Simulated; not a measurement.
# Sb12Ti7Ag4, r2SCAN: a self-consistent calculation at fixed positions

Program: an electronic-structure code (development build), plane waves with its own PAW datasets. The cell is a crystal's, with a point defect. It was generated, and needn't be a real material.

## Input

Lengths are in Å, energies in eV and positions fractional. Keys for the starting density, mixing and convergence are left out.

```yaml
crystal:
  lattice:
    - [7.745962, -0.022865, -0.006623]
    - [-0.022865, 7.771729, 0.027243]
    - [3.865685, 0.018577, 8.488911]
  atoms:
    - { symbol: Sb, position: [0.31619, 0.220477, 0.400576] }
    - { symbol: Sb, position: [0.284354, 0.742022, 0.384545] }
    - { symbol: Sb, position: [0.783296, 0.24825, 0.414152] }
    - { symbol: Sb, position: [0.771784, 0.730343, 0.381676] }
    - { symbol: Sb, position: [0.467248, 0.009732, 0.605407] }
    - { symbol: Sb, position: [0.484352, 0.495381, 0.592928] }
    - { symbol: Sb, position: [0.923381, 0.976435, 0.621773] }
    - { symbol: Sb, position: [0.924783, 0.470497, 0.590823] }
    - { symbol: Ti, position: [0.138256, 0.23814, 0.719109] }
    - { symbol: Ti, position: [0.12114, 0.72414, 0.710014] }
    - { symbol: Ti, position: [0.61195, 0.223718, 0.746425] }
    - { symbol: Ti, position: [0.662923, 0.767779, 0.701882] }
    - { symbol: Ti, position: [0.103152, 0.028474, 0.257718] }
    - { symbol: Ti, position: [0.094329, 0.541133, 0.283867] }
    - { symbol: Ti, position: [0.609409, 0.490586, 0.286636] }
    - { symbol: Sb, position: [0.201126, 0.258215, 0.008476] }
    - { symbol: Sb, position: [0.251597, 0.744834, 0.99996] }
    - { symbol: Sb, position: [0.751331, 0.280371, 0.981297] }
    - { symbol: Sb, position: [0.759012, 0.715311, 0.990157] }
    - { symbol: Ag, position: [0.958688, 0.030643, 0.041629] }
    - { symbol: Ag, position: [0.998894, 0.484225, 0.017556] }
    - { symbol: Ag, position: [0.498314, 0.986667, 0.027404] }
    - { symbol: Ag, position: [0.509347, 0.533804, 0.961975] }
kpoints:
  mp_grid: { grid: [3, 3, 2], shift: [0.5, 0.5, 0.5] }
magnetization:
  spin_polarized: false
scf:
  occupations: { method: fermi_dirac, width: 0.0194 }
  lower_state_search: "off"
hamiltonian:
  pseudopotentials: { kind: paw }
  xc: r2scan
basis:
  ecutwfc: 500
```

## Result

- Free energy: -125935.0507 eV per cell, -5475.4370 eV per atom (its zero depends on the PAW datasets)
- Energy extrapolated to zero smearing: -125935.0406 eV per cell
- Valence electrons: 340
- k-points at the start of the run: 9
- Spin: not polarised

Electrons near each atom are the smooth valence density's integral over a sphere (radii in Å: Sb 1.40, Ti 1.40, Ag 1.40). The spheres may overlap, only waves up to 11 Å⁻¹ are summed, and the values aren't ionic charges.

| Atom | Electrons |
|---|---|
| Sb 1 | 13.13 |
| Sb 2 | 13.23 |
| Sb 3 | 13.23 |
| Sb 4 | 13.28 |
| Sb 5 | 13.22 |
| Sb 6 | 13.27 |
| Sb 7 | 13.33 |
| Sb 8 | 13.25 |
| Ti 9 | 10.66 |
| Ti 10 | 10.60 |
| Ti 11 | 10.81 |
| Ti 12 | 10.94 |
| Ti 13 | 10.68 |
| Ti 14 | 10.88 |
| Ti 15 | 10.87 |
| Sb 16 | 13.44 |
| Sb 17 | 13.25 |
| Sb 18 | 13.26 |
| Sb 19 | 13.27 |
| Ag 20 | 18.21 |
| Ag 21 | 18.51 |
| Ag 22 | 18.08 |
| Ag 23 | 18.37 |

Long-wave Fourier components of the smooth valence density, as its integral over the cell times exp(-iG·r), in electrons:

| h k l | d, Å | Re | Im |
|---|---|---|---|
| 0 0 1 | 8.492 | 23.8 | 6.33 |
| 0 1 0 | 7.771 | -14.9 | -1.41 |
| 1 0 0 | 7.052 | 7.99 | 10.2 |
| 1 0 1 | 7.043 | -5.56 | -15.6 |
| 0 1 1 | 5.753 | 2.14 | 4.81 |
| 0 1 -1 | 5.713 | -3.80 | -4.49 |
| 1 -1 0 | 5.244 | 2.77 | -2.85 |
| 1 -1 1 | 5.225 | -9.31 | 14.2 |
| 1 1 1 | 5.212 | -11.1 | -16.6 |
| 1 1 0 | 5.201 | 2.72 | -15.8 |
| 1 0 -1 | 4.574 | 18.9 | 11.7 |
| 1 0 2 | 4.567 | -5.49 | -4.22 |
| 0 0 2 | 4.246 | 65.5 | -10.8 |
| 1 -1 -1 | 3.958 | 3.89 | 16.2 |

This state isn't known to be the ground state.
